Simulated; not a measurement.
# Bi4FeCu3, r2SCAN: a self-consistent calculation at fixed positions

Program: an electronic-structure code (development build), plane waves with its own PAW datasets. The cell is a crystal's, with a point defect. It was generated, and needn't be a real material.

## Input

Lengths are in Å, energies in eV and positions fractional. Keys for the starting density, mixing and convergence are left out.

```yaml
crystal:
  lattice:
    - [4.890462, -0.268807, -0.10039]
    - [-0.21917, 4.245348, -0.147958]
    - [-0.152193, -0.275107, 7.952217]
  atoms:
    - { symbol: Bi, position: [0.204483, 0.529451, 0.177834] }
    - { symbol: Bi, position: [0.753832, 0.483468, 0.814273] }
    - { symbol: Fe, position: [0.244349, 0.993586, 0.428956] }
    - { symbol: Cu, position: [0.737469, 0.054277, 0.558629] }
    - { symbol: Bi, position: [0.234724, 0.009276, 0.768331] }
    - { symbol: Bi, position: [0.751248, 0.014969, 0.205913] }
    - { symbol: Cu, position: [0.99806, 0.506636, 0.509099] }
    - { symbol: Cu, position: [0.518566, 0.492102, 0.496289] }
kpoints:
  mp_grid: { grid: [4, 4, 3], shift: [0.0, 0.0, 0.5] }
magnetization:
  spin_polarized: false
scf:
  occupations: { method: fermi_dirac }
  lower_state_search: "off"
hamiltonian:
  pseudopotentials: { kind: paw }
  xc: r2scan
basis:
  ecutwfc: 500
```

## Result

- Free energy: -74020.2841 eV per cell, -9252.5355 eV per atom (its zero depends on the PAW datasets)
- Energy extrapolated to zero smearing: -74020.1775 eV per cell
- Valence electrons: 133
- k-points at the start of the run: 26
- Spin: not polarised

Electrons near each atom are the smooth valence density's integral over a sphere (radii in Å: Bi 1.40, Fe 1.40, Cu 1.40). The spheres may overlap, only waves up to 11 Å⁻¹ are summed, and the values aren't ionic charges.

| Atom | Electrons |
|---|---|
| Bi 1 | 12.90 |
| Bi 2 | 12.92 |
| Fe 3 | 15.73 |
| Cu 4 | 18.86 |
| Bi 5 | 12.85 |
| Bi 6 | 12.84 |
| Cu 7 | 18.84 |
| Cu 8 | 18.80 |

Long-wave Fourier components of the smooth valence density, as its integral over the cell times exp(-iG·r), in electrons:

| h k l | d, Å | Re | Im |
|---|---|---|---|
| 0 0 1 | 7.932 | -50.6 | 1.31 |
| 1 0 0 | 4.867 | 3.95 | 5.69 |
| 1 0 -1 | 4.234 | 12.1 | -3.09 |
| 0 1 0 | 4.219 | -3.83 | -5.85 |
| 1 0 1 | 4.067 | -7.60 | -4.80 |
| 0 0 2 | 3.966 | 20.9 | -5.41 |
| 0 1 -1 | 3.842 | -2.44 | 5.40 |
| 0 1 1 | 3.617 | 6.27 | 4.01 |
| 1 -1 0 | 3.374 | -11.1 | -2.43 |
| 1 0 -2 | 3.145 | -16.1 | 8.49 |
| 1 -1 1 | 3.135 | 24.0 | 3.58 |
| 1 -1 -1 | 3.075 | -15.9 | 1.57 |
| 1 1 0 | 3.029 | 5.60 | 2.02 |
| 1 0 2 | 3.008 | 10.0 | 2.89 |

This state isn't known to be the ground state.
